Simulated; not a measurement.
# Cl8Pt2Rb4, r2SCAN: a self-consistent calculation at fixed positions

Program: an electronic-structure code (development build), plane waves with its own PAW datasets. The cell is a known structure type with other elements put in, at an estimated volume. It was generated, and needn't be a real material.

## Input

Lengths are in Å, energies in eV and positions fractional. Keys for the starting density, mixing and convergence are left out.

```yaml
crystal:
  lattice:
    - [0.0, 7.255852, 0.0]
    - [7.830513, -3.627926, 0.0]
    - [0.0, 0.0, -7.24577]
  atoms:
    - { symbol: Cl, position: [0.1496, 0.2992, 0.0] }
    - { symbol: Cl, position: [0.3504, 0.7008, 0.5] }
    - { symbol: Cl, position: [0.8504, 0.7008, 0.0] }
    - { symbol: Cl, position: [0.6496, 0.2992, 0.5] }
    - { symbol: Cl, position: [0.234, 0.0, 0.768] }
    - { symbol: Cl, position: [0.266, 0.0, 0.268] }
    - { symbol: Cl, position: [0.766, 0.0, 0.232] }
    - { symbol: Cl, position: [0.734, 0.0, 0.732] }
    - { symbol: Pt, position: [0.0, 0.0, 0.0] }
    - { symbol: Pt, position: [0.5, 0.0, 0.5] }
    - { symbol: Rb, position: [0.3584, 0.7168, 0.0] }
    - { symbol: Rb, position: [0.1416, 0.2832, 0.5] }
    - { symbol: Rb, position: [0.6416, 0.2832, 0.0] }
    - { symbol: Rb, position: [0.8584, 0.7168, 0.5] }
kpoints:
  mp_grid: { grid: [3, 3, 3], shift: [0.0, 0.0, 0.5] }
magnetization:
  spin_polarized: false
scf:
  occupations: { method: fermi_dirac }
  lower_state_search: "off"
hamiltonian:
  pseudopotentials: { kind: paw }
  xc: r2scan
basis:
  ecutwfc: 500
```

## Result

- Free energy: -46874.8563 eV per cell, -3348.2040 eV per atom (its zero depends on the PAW datasets)
- Energy extrapolated to zero smearing: -46874.8531 eV per cell
- Valence electrons: 128
- k-points at the start of the run: 8
- Spin: not polarised

Electrons near each atom are the smooth valence density's integral over a sphere (radii in Å: Cl 1.28, Pt 1.40, Rb 1.40). The spheres may overlap, only waves up to 11 Å⁻¹ are summed, and the values aren't ionic charges.

| Atom | Electrons |
|---|---|
| Cl 1 | 6.27 |
| Cl 2 | 6.27 |
| Cl 3 | 6.27 |
| Cl 4 | 6.27 |
| Cl 5 | 6.28 |
| Cl 6 | 6.28 |
| Cl 7 | 6.28 |
| Cl 8 | 6.28 |
| Pt 9 | 17.01 |
| Pt 10 | 17.01 |
| Rb 11 | 7.45 |
| Rb 12 | 7.45 |
| Rb 13 | 7.45 |
| Rb 14 | 7.45 |

Long-wave Fourier components of the smooth valence density, as its integral over the cell times exp(-iG·r), in electrons:

| h k l | d, Å | Re | Im |
|---|---|---|---|
| 0 1 0 | 7.830 | 44.6 | 0.00 |
| 1 0 1 | 4.873 | 26.2 | 0.00 |
| 1 0 -1 | 4.873 | 26.2 | 0.00 |
| 1 -1 1 | 4.873 | 26.2 | 0.00 |
| 1 -1 -1 | 4.873 | 26.2 | 0.00 |
| 0 2 0 | 3.915 | 9.54 | 0.00 |
| 1 1 1 | 3.658 | 26.8 | 0.00 |
| 1 1 -1 | 3.658 | 26.8 | 0.00 |
| 1 -2 1 | 3.658 | 26.8 | 0.00 |
| 1 -2 -1 | 3.658 | 26.8 | 0.00 |
| 2 -1 0 | 3.628 | 45.8 | 0.00 |
| 0 0 2 | 3.623 | 45.9 | 0.00 |
| 2 0 0 | 3.292 | -0.99 | 0.00 |
| 2 -2 0 | 3.292 | -0.99 | 0.00 |

This state isn't known to be the ground state.
